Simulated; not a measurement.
# Rb3Au3As2, PBE: a self-consistent calculation at fixed positions

Program: an electronic-structure code (development build), plane waves with its own PAW datasets. The cell is a known structure type with other elements put in, then strained and with its atoms displaced. It was generated, and needn't be a real material.

## Input

Lengths are in Å, energies in eV and positions fractional. Keys for the starting density, mixing and convergence are left out.

```yaml
crystal:
  lattice:
    - [3.185354, 5.745001, 0.150553]
    - [-3.269815, 5.793764, 0.174806]
    - [-3.268877, 2.158297, 7.077928]
  atoms:
    - { symbol: Rb, position: [0.443948, 0.007141, 0.476819] }
    - { symbol: Rb, position: [0.074997, 0.811059, 0.255388] }
    - { symbol: Rb, position: [0.920148, 0.130911, 0.7584] }
    - { symbol: Au, position: [0.492297, 0.521897, 0.947939] }
    - { symbol: Au, position: [0.969247, 0.603753, 0.962374] }
    - { symbol: Au, position: [0.4843, 0.927373, 0.032277] }
    - { symbol: As, position: [0.222978, 0.526522, 0.74075] }
    - { symbol: As, position: [0.767375, 0.485024, 0.252429] }
kpoints:
  mp_grid: { grid: [4, 4, 3], shift: [0.5, 0.0, 0.5] }
magnetization:
  spin_polarized: false
scf:
  occupations: { method: fermi_dirac }
  lower_state_search: "off"
hamiltonian:
  pseudopotentials: { kind: paw }
  xc: pbe
basis:
  ecutwfc: 420
```

## Result

- Free energy: -58964.7454 eV per cell, -7370.5932 eV per atom (its zero depends on the PAW datasets)
- Energy extrapolated to zero smearing: -58964.7449 eV per cell
- Valence electrons: 114
- k-points at the start of the run: 24
- Spin: not polarised

Electrons near each atom are the smooth valence density's integral over a sphere (radii in Å: Rb 1.40, Au 1.40, As 1.40). The spheres may overlap, only waves up to 11 Å⁻¹ are summed, and the values aren't ionic charges.

| Atom | Electrons |
|---|---|
| Rb 1 | 7.44 |
| Rb 2 | 7.47 |
| Rb 3 | 7.49 |
| Au 4 | 17.78 |
| Au 5 | 17.89 |
| Au 6 | 17.89 |
| As 7 | 14.09 |
| As 8 | 14.17 |

Long-wave Fourier components of the smooth valence density, as its integral over the cell times exp(-iG·r), in electrons:

| h k l | d, Å | Re | Im |
|---|---|---|---|
| 0 0 1 | 7.003 | 42.0 | 5.03 |
| 0 1 1 | 5.519 | -12.9 | 8.55 |
| 1 1 0 | 5.476 | -7.30 | -2.57 |
| 1 0 0 | 5.438 | -7.19 | -1.30 |
| 1 1 1 | 5.180 | -28.6 | 5.33 |
| 0 1 0 | 4.916 | -26.1 | 20.6 |
| 1 0 -1 | 4.894 | -27.5 | 0.39 |
| 0 1 2 | 3.920 | 10.8 | -2.84 |
| 1 0 1 | 3.873 | 8.31 | 6.03 |
| 1 1 -1 | 3.774 | 15.1 | -7.26 |
| 0 0 2 | 3.501 | 7.08 | 10.2 |
| 1 1 2 | 3.493 | -25.6 | 1.35 |
| 1 0 -2 | 3.325 | -23.4 | -3.59 |
| 1 2 1 | 3.322 | 21.1 | -15.8 |

This state isn't known to be the ground state.
